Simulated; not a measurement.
# S6P2Ag2, BLYP: a self-consistent calculation at fixed positions

Program: an electronic-structure code (development build), plane waves with its own PAW datasets. The cell is a slab in vacuum. It was generated, and needn't be a real material.

## Input

Lengths are in Å, energies in eV and positions fractional. Keys for the starting density, mixing and convergence are left out.

```yaml
crystal:
  lattice:
    - [6.652642, 0.0, 0.0]
    - [3.16431, 5.9322, 0.0]
    - [0.0, 0.0, 20.68354974]
  atoms:
    - { symbol: S, position: [0.252327, 0.976895, 0.41095461] }
    - { symbol: S, position: [0.380065, 0.617515, 0.5890454] }
    - { symbol: P, position: [0.149235, 0.293667, 0.45470537] }
    - { symbol: P, position: [0.461086, 0.341867, 0.54656531] }
    - { symbol: S, position: [0.378406, 0.419375, 0.44522959] }
    - { symbol: S, position: [0.268108, 0.188404, 0.5576265] }
    - { symbol: S, position: [0.843086, 0.534128, 0.44087839] }
    - { symbol: S, position: [0.812355, 0.08291, 0.55914189] }
    - { symbol: Ag, position: [0.88448, 0.906458, 0.44151897] }
    - { symbol: Ag, position: [0.738461, 0.711295, 0.55904048] }
kpoints:
  mp_grid: { grid: [3, 3, 1], shift: [0.0, 0.5, 0.0] }
magnetization:
  spin_polarized: false
scf:
  occupations: { method: cold, width: 0.023 }
  lower_state_search: "off"
hamiltonian:
  pseudopotentials: { kind: paw }
  xc: blyp
efield:
  axis: 3
  dipole_correction: true
basis:
  ecutwfc: 420
```

## Result

- Free energy: -22171.0039 eV per cell, -2217.1004 eV per atom (its zero depends on the PAW datasets)
- Energy extrapolated to zero smearing: -22171.0039 eV per cell
- Valence electrons: 84
- k-points at the start of the run: 5
- Spin: not polarised

Electrons near each atom are the smooth valence density's integral over a sphere (radii in Å: S 1.32, P 1.39, Ag 1.40). The spheres may overlap, only waves up to 11 Å⁻¹ are summed, and the values aren't ionic charges.

| Atom | Electrons |
|---|---|
| S 1 | 5.27 |
| S 2 | 5.54 |
| P 3 | 5.41 |
| P 4 | 5.64 |
| S 5 | 5.51 |
| S 6 | 5.52 |
| S 7 | 5.52 |
| S 8 | 5.27 |
| Ag 9 | 17.87 |
| Ag 10 | 17.83 |

Long-wave Fourier components of the smooth valence density, as the integral over the cell of the density times exp(-iG·r), in electrons:

| h k l | d, Å | Re | Im |
|---|---|---|---|
| 0 0 1 | 20.683 | -76.4 | 0.20 |
| 0 0 2 | 10.342 | 56.1 | -0.31 |
| 0 0 3 | 6.894 | -29.1 | 0.29 |
| 0 1 0 | 5.932 | 5.34 | 14.8 |
| 1 0 0 | 5.870 | 6.91 | 16.4 |
| 1 1 0 | 5.735 | -11.1 | 11.3 |
| 0 1 1 | 5.702 | -6.78 | -19.3 |
| 0 1 -1 | 5.702 | -2.80 | -7.32 |
| 1 0 1 | 5.647 | -9.73 | -23.4 |
| 1 0 -1 | 5.647 | -3.62 | -8.10 |
| 1 1 1 | 5.526 | 14.2 | -14.1 |
| 1 1 -1 | 5.526 | 7.41 | -7.72 |
| 0 0 4 | 5.171 | 2.42 | -0.13 |
| 0 1 2 | 5.146 | 6.70 | 19.4 |

This state isn't known to be the ground state.
